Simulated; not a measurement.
# V2Cu4Se8K2, PBE: a self-consistent calculation at fixed positions

Program: an electronic-structure code (development build), plane waves with its own PAW datasets. The cell matches entry 2009345 of the Crystallography Open Database, at 1.008 times its volume per atom.

## Input

Lengths are in Å, energies in eV and positions fractional. Keys for the starting density, mixing and convergence are left out.

```yaml
crystal:
  lattice:
    - [-7.6012, 0.0, 0.0]
    - [0.0, 0.0, 5.580645]
    - [0.0, 9.267382, 2.790322]
  atoms:
    - { symbol: V, position: [0.75, 0.8595, 0.781] }
    - { symbol: V, position: [0.25, 0.6405, 0.219] }
    - { symbol: Cu, position: [0.75, 0.35993, 0.78214] }
    - { symbol: Cu, position: [0.25, 0.14207, 0.21786] }
    - { symbol: Cu, position: [0.5, 0.72943, 0.0] }
    - { symbol: Cu, position: [0.0, 0.72943, 0.0] }
    - { symbol: Se, position: [0.75, 0.99906, 0.99034] }
    - { symbol: Se, position: [0.25, 0.9894, 0.00966] }
    - { symbol: Se, position: [0.49807, 0.62325, 0.77642] }
    - { symbol: Se, position: [0.50193, 0.39967, 0.22358] }
    - { symbol: Se, position: [0.00193, 0.62325, 0.77642] }
    - { symbol: Se, position: [0.99807, 0.39967, 0.22358] }
    - { symbol: Se, position: [0.75, 0.19442, 0.57836] }
    - { symbol: Se, position: [0.25, 0.77278, 0.42164] }
    - { symbol: K, position: [0.75, 0.80635, 0.3683] }
    - { symbol: K, position: [0.25, 0.17465, 0.6317] }
kpoints:
  mp_grid: { grid: [3, 4, 2], shift: [0.5, 0.0, 0.5] }
magnetization:
  spin_polarized: false
scf:
  occupations: { method: fermi_dirac }
  lower_state_search: "off"
hamiltonian:
  pseudopotentials: { kind: paw }
  xc: pbe
basis:
  ecutwfc: 420
```

## Result

- Free energy: -79164.9250 eV per cell, -4947.8078 eV per atom (its zero depends on the PAW datasets)
- Energy extrapolated to zero smearing: -79164.9181 eV per cell
- Valence electrons: 248
- k-points at the start of the run: 8
- Spin: not polarised

Electrons near each atom are the smooth valence density's integral over a sphere (radii in Å: V 1.40, Cu 1.40, Se 1.40, K 1.40). The spheres may overlap, only waves up to 11 Å⁻¹ are summed, and the values aren't ionic charges.

| Atom | Electrons |
|---|---|
| V 1 | 12.51 |
| V 2 | 12.51 |
| Cu 3 | 18.72 |
| Cu 4 | 18.72 |
| Cu 5 | 18.72 |
| Cu 6 | 18.72 |
| Se 7 | 15.18 |
| Se 8 | 15.18 |
| Se 9 | 15.12 |
| Se 10 | 15.12 |
| Se 11 | 15.12 |
| Se 12 | 15.12 |
| Se 13 | 15.11 |
| Se 14 | 15.11 |
| K 15 | 7.79 |
| K 16 | 7.79 |

Long-wave Fourier components of the smooth valence density, as its integral over the cell times exp(-iG·r), in electrons:

| h k l | d, Å | Re | Im |
|---|---|---|---|
| 0 0 1 | 9.267 | 51.4 | 0.00 |
| 1 0 1 | 5.877 | -60.3 | 0.00 |
| 1 0 -1 | 5.877 | 60.3 | 0.00 |
| 0 1 0 | 5.344 | -6.85 | 29.6 |
| 0 1 1 | 5.344 | -6.85 | 29.6 |
| 0 0 2 | 4.634 | -27.0 | 0.00 |
| 1 1 0 | 4.372 | 14.6 | -5.99 |
| 1 1 1 | 4.372 | -14.6 | 5.99 |
| 1 -1 0 | 4.372 | -14.6 | -5.99 |
| 1 -1 -1 | 4.372 | 14.6 | 5.99 |
| 0 1 2 | 4.141 | 18.5 | 34.4 |
| 0 1 -1 | 4.141 | 18.5 | 34.4 |
| 1 0 2 | 3.957 | -14.1 | 0.00 |
| 1 0 -2 | 3.957 | 14.1 | 0.00 |

This state isn't known to be the ground state.
